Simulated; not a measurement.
# Se4Na4K4, LDA: a self-consistent calculation at fixed positions

Program: an electronic-structure code (development build), plane waves with its own PAW datasets. The cell is a known structure type with other elements put in, at an estimated volume, with no exact symmetry. It was generated, and needn't be a real material.

## Input

Lengths are in Å, energies in eV and positions fractional. Keys for the starting density, mixing and convergence are left out.

```yaml
crystal:
  lattice:
    - [7.86876653, 9.565e-05, 0.00012455]
    - [5.679e-05, 4.69997762, -0.00010761]
    - [0.00013451, -0.0001933, 8.44200775]
  atoms:
    - { symbol: Se, position: [0.219415, 0.283444, 0.436019] }
    - { symbol: Se, position: [0.284722, 0.724702, 0.884581] }
    - { symbol: Se, position: [0.722947, 0.211532, 0.094649] }
    - { symbol: Se, position: [0.805651, 0.768387, 0.619139] }
    - { symbol: Na, position: [0.361023, 0.231011, 0.094398] }
    - { symbol: Na, position: [0.171105, 0.843029, 0.592781] }
    - { symbol: Na, position: [0.842236, 0.268938, 0.451367] }
    - { symbol: Na, position: [0.664268, 0.703628, 0.921175] }
    - { symbol: K, position: [0.500653, 0.234658, 0.716981] }
    - { symbol: K, position: [0.999907, 0.751786, 0.190024] }
    - { symbol: K, position: [0.973045, 0.215526, 0.824843] }
    - { symbol: K, position: [0.526317, 0.757657, 0.313263] }
kpoints:
  mp_grid: { grid: [3, 4, 2], shift: [0.5, 0.0, 0.5] }
magnetization:
  spin_polarized: false
scf:
  occupations: { method: fermi_dirac }
  lower_state_search: "off"
hamiltonian:
  pseudopotentials: { kind: paw }
  xc: lda
basis:
  ecutwfc: 420
```

## Result

- Free energy: -33397.3746 eV per cell, -2783.1145 eV per atom (its zero depends on the PAW datasets)
- Energy extrapolated to zero smearing: -33397.3746 eV per cell
- Valence electrons: 136
- k-points at the start of the run: 12
- Spin: not polarised

Electrons near each atom are the smooth valence density's integral over a sphere (radii in Å: Se 1.40, Na 1.40, K 1.40). The spheres may overlap, only waves up to 11 Å⁻¹ are summed, and the values aren't ionic charges.

| Atom | Electrons |
|---|---|
| Se 1 | 15.03 |
| Se 2 | 15.02 |
| Se 3 | 15.07 |
| Se 4 | 15.07 |
| Na 5 | 8.30 |
| Na 6 | 8.50 |
| Na 7 | 8.35 |
| Na 8 | 8.38 |
| K 9 | 7.88 |
| K 10 | 7.84 |
| K 11 | 7.89 |
| K 12 | 7.84 |

Long-wave Fourier components of the smooth valence density, as the integral over the cell of the density times exp(-iG·r), in electrons:

| h k l | d, Å | Re | Im |
|---|---|---|---|
| 0 0 1 | 8.442 | -0.02 | 7.63 |
| 1 0 0 | 7.869 | 1.15 | 2.54 |
| 1 0 1 | 5.756 | -13.8 | 7.31 |
| 1 0 -1 | 5.756 | -17.3 | 2.51 |
| 0 1 0 | 4.700 | 4.39 | -0.87 |
| 0 0 2 | 4.221 | 13.7 | -3.26 |
| 0 1 -1 | 4.106 | 18.3 | 0.32 |
| 0 1 1 | 4.106 | -20.0 | 3.20 |
| 1 1 0 | 4.035 | 2.62 | 4.23 |
| 1 -1 0 | 4.035 | 2.15 | 0.97 |
| 2 0 0 | 3.934 | -33.0 | 5.90 |
| 1 0 2 | 3.720 | 26.4 | -6.12 |
| 1 0 -2 | 3.720 | -19.5 | 1.99 |
| 1 1 -1 | 3.641 | 16.7 | -1.49 |

This state isn't known to be the ground state.
